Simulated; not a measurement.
# O4Na4Cu4, PBE +U: a self-consistent calculation at fixed positions

Program: an electronic-structure code (development build), plane waves with its own PAW datasets. The cell is strained, with displaced atoms. It was generated, and needn't be a real material.

## Input

Lengths are in Å, energies in eV and positions fractional. Keys for the starting density, mixing and convergence are left out.

```yaml
crystal:
  lattice:
    - [0.002731, 1.5e-05, 4.557888]
    - [4.321168, -4.317027, 2.281523]
    - [4.318248, 4.316837, -2.276337]
  atoms:
    - { symbol: O, position: [0.989669, 0.287688, 0.285646] }
    - { symbol: O, position: [0.288908, 0.724408, 0.297724] }
    - { symbol: O, position: [0.007664, 0.704855, 0.725979] }
    - { symbol: O, position: [0.708885, 0.280702, 0.71308] }
    - { symbol: Na, position: [0.183651, 0.33411, 0.674503] }
    - { symbol: Na, position: [0.482434, 0.328046, 0.323988] }
    - { symbol: Na, position: [0.829234, 0.672597, 0.331321] }
    - { symbol: Na, position: [0.501486, 0.669511, 0.674626] }
    - { symbol: Cu, position: [0.151647, 0.998392, 0.309086] }
    - { symbol: Cu, position: [0.139681, 0.713637, 0.003627] }
    - { symbol: Cu, position: [0.841614, 0.016327, 0.703706] }
    - { symbol: Cu, position: [0.868369, 0.291264, 0.005199] }
kpoints:
  mp_grid: { grid: [5, 3, 3], shift: [0.0, 0.5, 0.0] }
magnetization:
  spin_polarized: false
scf:
  occupations: { method: fermi_dirac }
hamiltonian:
  pseudopotentials: { kind: paw }
  xc: pbe
  hubbard:
    projectors: all-electron-ortho-atomic
    sites: [{ species: Cu, l: d, u_eff: 5.48 }]
basis:
  ecutwfc: 420
```

## Result

- Free energy: -34713.3198 eV per cell, -2892.7766 eV per atom (its zero depends on the PAW datasets)
- Energy extrapolated to zero smearing: -34713.3198 eV per cell
- Valence electrons: 136
- k-points at the start of the run: 23
- Spin: not polarised

Electrons near each atom are the smooth valence density's integral over a sphere (radii in Å: O 0.95, Na 1.40, Cu 1.40). The spheres may overlap, only waves up to 11 Å⁻¹ are summed, and the values aren't ionic charges.

| Atom | Electrons |
|---|---|
| O 1 | 5.81 |
| O 2 | 5.83 |
| O 3 | 5.77 |
| O 4 | 5.89 |
| Na 5 | 8.52 |
| Na 6 | 8.49 |
| Na 7 | 8.49 |
| Na 8 | 8.51 |
| Cu 9 | 19.83 |
| Cu 10 | 19.66 |
| Cu 11 | 19.77 |
| Cu 12 | 19.64 |

Eigenvalues of the Hubbard occupation matrices (for one spin):

- Cu 9 3d: 0.86 0.99 1.00 1.00 1.00
- Cu 10 3d: 0.86 0.99 1.00 1.00 1.00
- Cu 11 3d: 0.86 0.99 1.00 1.00 1.00
- Cu 12 3d: 0.87 0.99 1.00 1.00 1.00

Long-wave Fourier components of the smooth valence density, as the integral over the cell of the density times exp(-iG·r), in electrons:

| h k l | d, Å | Re | Im |
|---|---|---|---|
| 0 1 0 | 6.107 | 6.02 | -1.41 |
| 0 0 1 | 6.107 | 3.60 | -0.22 |
| 0 1 1 | 4.320 | -9.58 | 0.02 |
| 0 1 -1 | 4.317 | -12.4 | 0.52 |
| 1 1 0 | 4.033 | 38.1 | -0.14 |
| 1 0 0 | 4.031 | 39.2 | -1.10 |
| 1 1 -1 | 4.031 | 37.9 | -0.42 |
| 1 0 -1 | 4.029 | 41.2 | 2.22 |
| 0 2 0 | 3.054 | -27.6 | -1.83 |
| 0 0 2 | 3.053 | -25.3 | 1.58 |
| 1 2 0 | 2.949 | -2.22 | -0.30 |
| 1 1 1 | 2.949 | -8.40 | 0.89 |
| 1 2 -1 | 2.947 | -10.5 | -0.06 |
| 1 0 1 | 2.947 | -4.68 | -0.41 |

This state isn't known to be the ground state.
